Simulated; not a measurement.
# SnCoS4Cu2, PBE +U: a self-consistent calculation at fixed positions

Program: an electronic-structure code (development build), plane waves with its own PAW datasets. The cell is strained, with displaced atoms. It was generated, and needn't be a real material.

## Input

Lengths are in Å, energies in eV and positions fractional. Keys for the starting density, mixing and convergence are left out.

```yaml
crystal:
  lattice:
    - [-0.002467, 5.547375, 0.001876]
    - [5.5478, -0.002467, -0.000943]
    - [2.773609, 2.770578, -5.546995]
  atoms:
    - { symbol: Sn, position: [0.456605, 0.519978, 0.00541] }
    - { symbol: Co, position: [0.958007, 0.926568, 0.100336], spin: -0.76 }
    - { symbol: S, position: [0.362761, 0.358573, 0.746051] }
    - { symbol: S, position: [0.621125, 0.054163, 0.250299] }
    - { symbol: S, position: [0.917977, 0.86578, 0.747344] }
    - { symbol: S, position: [0.079278, 0.653805, 0.265983] }
    - { symbol: Cu, position: [0.761026, 0.257448, 0.487104], spin: 1.35 }
    - { symbol: Cu, position: [0.220592, 0.77572, 0.489744], spin: 1.35 }
kpoints:
  mp_grid: { grid: [4, 4, 3], shift: [0.5, 0.5, 0.5] }
magnetization:
  spin_polarized: true
scf:
  occupations: { method: fermi_dirac }
hamiltonian:
  pseudopotentials: { kind: paw }
  xc: pbe
  hubbard:
    projectors: all-electron-ortho-atomic
    sites:
      - { species: Co, l: d, u_eff: 2.64 }
      - { species: Cu, l: d, u_eff: 5.05 }
      - { species: S, l: p, u_eff: 0.0 }
    v: [{ species: [Co, S], l: [d, p], v: 1.39, r_cut: 2.159 }]
basis:
  ecutwfc: 420
```

## Result

- Free energy: -28006.7381 eV per cell, -3500.8423 eV per atom (its zero depends on the PAW datasets)
- Valence electrons: 93
- Spin: collinear
- Total spin moment of the cell: about -2.6 μB

Electrons near each atom are the smooth valence density's integral over a sphere (radii in Å: Sn 1.40, Co 1.39, S 1.32, Cu 1.40). The spheres may overlap, only waves up to 11 Å⁻¹ are summed, and the values aren't ionic charges. The spin moments are the program's own, from other spheres that don't overlap.

| Atom | Electrons | Spin moment, μB |
|---|---|---|
| Sn 1 | 12.12 | 0.01 |
| Co 2 | 17.32 | -1.65 |
| S 3 | 5.23 | -0.05 |
| S 4 | 5.51 | -0.09 |
| S 5 | 5.35 | -0.04 |
| S 6 | 6.10 | -0.05 |
| Cu 7 | 18.37 | -0.04 |
| Cu 8 | 18.90 | -0.05 |

Long-wave Fourier components of the smooth valence density, as its integral over the cell times exp(-iG·r), in electrons:

| h k l | d, Å | Re | Im |
|---|---|---|---|
| 0 0 1 | 5.548 | -11.5 | -11.8 |
| 1 0 0 | 4.963 | 9.84 | 1.02 |
| 0 1 1 | 4.963 | 4.23 | -2.62 |
| 0 1 0 | 4.961 | 6.28 | 9.83 |
| 1 0 1 | 4.960 | 1.07 | -7.88 |
| 1 -1 0 | 3.925 | -7.99 | -5.54 |
| 1 1 1 | 3.921 | -8.86 | 3.26 |
| 1 -1 -1 | 3.205 | 48.0 | 0.86 |
| 1 -1 1 | 3.203 | 46.4 | 11.3 |
| 1 1 0 | 3.202 | 46.4 | 19.7 |
| 1 1 2 | 3.202 | 50.5 | -14.2 |
| 1 0 -1 | 3.078 | -5.40 | 7.43 |
| 0 1 2 | 3.078 | 1.40 | -8.93 |
| 0 1 -1 | 3.077 | -5.12 | 13.1 |

This state isn't known to be the ground state.
